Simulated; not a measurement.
# P2Eu2Au2, PBE: a self-consistent calculation at fixed positions

Program: an electronic-structure code (development build), plane waves with its own PAW datasets. The cell is strained, with displaced atoms. It was generated, and needn't be a real material.

## Input

Lengths are in Å, energies in eV and positions fractional. Keys for the starting density, mixing and convergence are left out.

```yaml
crystal:
  lattice:
    - [4.207841, 0.014408, 0.002392]
    - [-2.091443, 3.620698, 0.003673]
    - [0.00458, 0.010765, 8.056409]
  atoms:
    - { symbol: P, position: [0.312899, 0.675222, 0.259379] }
    - { symbol: P, position: [0.658372, 0.311877, 0.748605] }
    - { symbol: Eu, position: [0.998341, 0.015119, 0.992771] }
    - { symbol: Eu, position: [0.007755, 0.990048, 0.493788] }
    - { symbol: Au, position: [0.341553, 0.664939, 0.760475] }
    - { symbol: Au, position: [0.681562, 0.348817, 0.238051] }
kpoints:
  mp_grid: { grid: [5, 5, 3], shift: [0.0, 0.0, 0.0] }
magnetization:
  spin_polarized: true
scf:
  occupations: { method: fermi_dirac }
hamiltonian:
  pseudopotentials: { kind: paw }
  xc: pbe
basis:
  ecutwfc: 420
```

## Result

- Free energy: -45348.3520 eV per cell, -7558.0587 eV per atom (its zero depends on the PAW datasets)
- Energy extrapolated to zero smearing: -45348.2633 eV per cell
- Valence electrons: 82
- k-points at the start of the run: 38
- Spin: collinear
- Total spin moment of the cell: about 14.1 μB

Electrons near each atom are the smooth valence density's integral over a sphere (radii in Å: P 1.39, Eu 1.40, Au 1.40). The spheres may overlap, only waves up to 11 Å⁻¹ are summed, and the values aren't ionic charges. The spin moments are the program's own, from other spheres that don't overlap.

| Atom | Electrons | Spin moment, μB |
|---|---|---|
| P 1 | 4.84 | -0.03 |
| P 2 | 4.83 | -0.04 |
| Eu 3 | 14.87 | 6.70 |
| Eu 4 | 14.84 | 6.69 |
| Au 5 | 18.15 | 0.00 |
| Au 6 | 18.15 | 0.00 |

Long-wave Fourier components of the smooth valence density, as its integral over the cell times exp(-iG·r), in electrons:

| h k l | d, Å | Re | Im |
|---|---|---|---|
| 0 0 1 | 8.056 | 2.19 | 0.12 |
| 0 0 2 | 4.028 | -10.1 | 2.08 |
| 1 0 0 | 3.651 | 7.18 | 0.30 |
| 1 -1 0 | 3.629 | 6.54 | 0.15 |
| 0 1 0 | 3.628 | 5.58 | 0.19 |
| 1 0 1 | 3.328 | 17.5 | -1.01 |
| 1 0 -1 | 3.322 | -19.0 | 2.82 |
| 0 1 1 | 3.311 | -18.0 | -0.68 |
| 1 -1 -1 | 3.309 | 18.2 | 1.22 |
| 1 -1 1 | 3.308 | -19.6 | 3.01 |
| 0 1 -1 | 3.305 | 16.1 | -2.96 |
| 1 0 2 | 2.708 | 31.7 | 0.39 |
| 1 0 -2 | 2.702 | 26.0 | -2.28 |
| 0 1 2 | 2.699 | 27.3 | 0.87 |

This state isn't known to be the ground state.
